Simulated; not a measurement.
# CdAuY, r2SCAN +U: a self-consistent calculation at fixed positions

Program: an electronic-structure code (development build), plane waves with its own PAW datasets. The cell is a known structure type with other elements put in, then strained and with its atoms displaced. It was generated, and needn't be a real material.

## Input

Lengths are in Å, energies in eV and positions fractional. Keys for the starting density, mixing and convergence are left out.

```yaml
crystal:
  lattice:
    - [-0.016145, 3.172089, 3.257139]
    - [3.459808, -0.04536, 3.286354]
    - [3.396259, 3.137756, 0.018188]
  atoms:
    - { symbol: Cd, position: [0.065505, 0.049175, 0.975131] }
    - { symbol: Au, position: [0.201677, 0.224636, 0.288651] }
    - { symbol: "Y", position: [0.495163, 0.520201, 0.462759] }
kpoints:
  mp_grid: { grid: [5, 5, 5], shift: [0.5, 0.5, 0.0] }
magnetization:
  spin_polarized: false
scf:
  occupations: { method: fermi_dirac }
  lower_state_search: "off"
hamiltonian:
  pseudopotentials: { kind: paw }
  xc: r2scan
  hubbard:
    projectors: all-electron-ortho-atomic
    sites: [{ species: Au, l: d, u_eff: 2.89 }]
basis:
  ecutwfc: 500
```

## Result

- Free energy: -25291.5711 eV per cell, -8430.5237 eV per atom (its zero depends on the PAW datasets)
- Energy extrapolated to zero smearing: -25291.5242 eV per cell
- Valence electrons: 50
- k-points at the start of the run: 63
- Spin: not polarised

Electrons near each atom are the smooth valence density's integral over a sphere (radii in Å: Cd 1.40, Au 1.40, Y 1.40). The spheres may overlap, only waves up to 11 Å⁻¹ are summed, and the values aren't ionic charges.

| Atom | Electrons |
|---|---|
| Cd 1 | 19.06 |
| Au 2 | 18.24 |
| Y 3 | 8.91 |

Eigenvalues of the Hubbard occupation matrices (for one spin):

- Au 2 5d: 0.96 0.96 0.97 0.97 0.97

Long-wave Fourier components of the smooth valence density, as its integral over the cell times exp(-iG·r), in electrons:

| h k l | d, Å | Re | Im |
|---|---|---|---|
| 0 1 0 | 3.847 | 10.4 | -17.8 |
| 1 0 0 | 3.804 | 11.8 | -19.7 |
| 1 1 1 | 3.778 | 3.45 | 4.44 |
| 0 0 1 | 3.752 | 5.41 | -12.6 |
| 0 1 1 | 3.435 | 7.37 | -0.49 |
| 1 1 0 | 3.262 | 5.04 | -15.5 |
| 1 0 1 | 3.177 | 6.50 | -2.87 |
| 1 2 1 | 2.382 | 19.4 | -5.14 |
| 1 -1 0 | 2.361 | 23.7 | 0.75 |
| 1 0 -1 | 2.349 | 20.6 | -2.06 |
| 1 1 2 | 2.305 | 22.0 | -3.12 |
| 0 1 -1 | 2.280 | 20.8 | -2.72 |
| 2 1 1 | 2.272 | 16.9 | -3.94 |
| 0 2 1 | 2.069 | 4.98 | 3.10 |

This state isn't known to be the ground state.
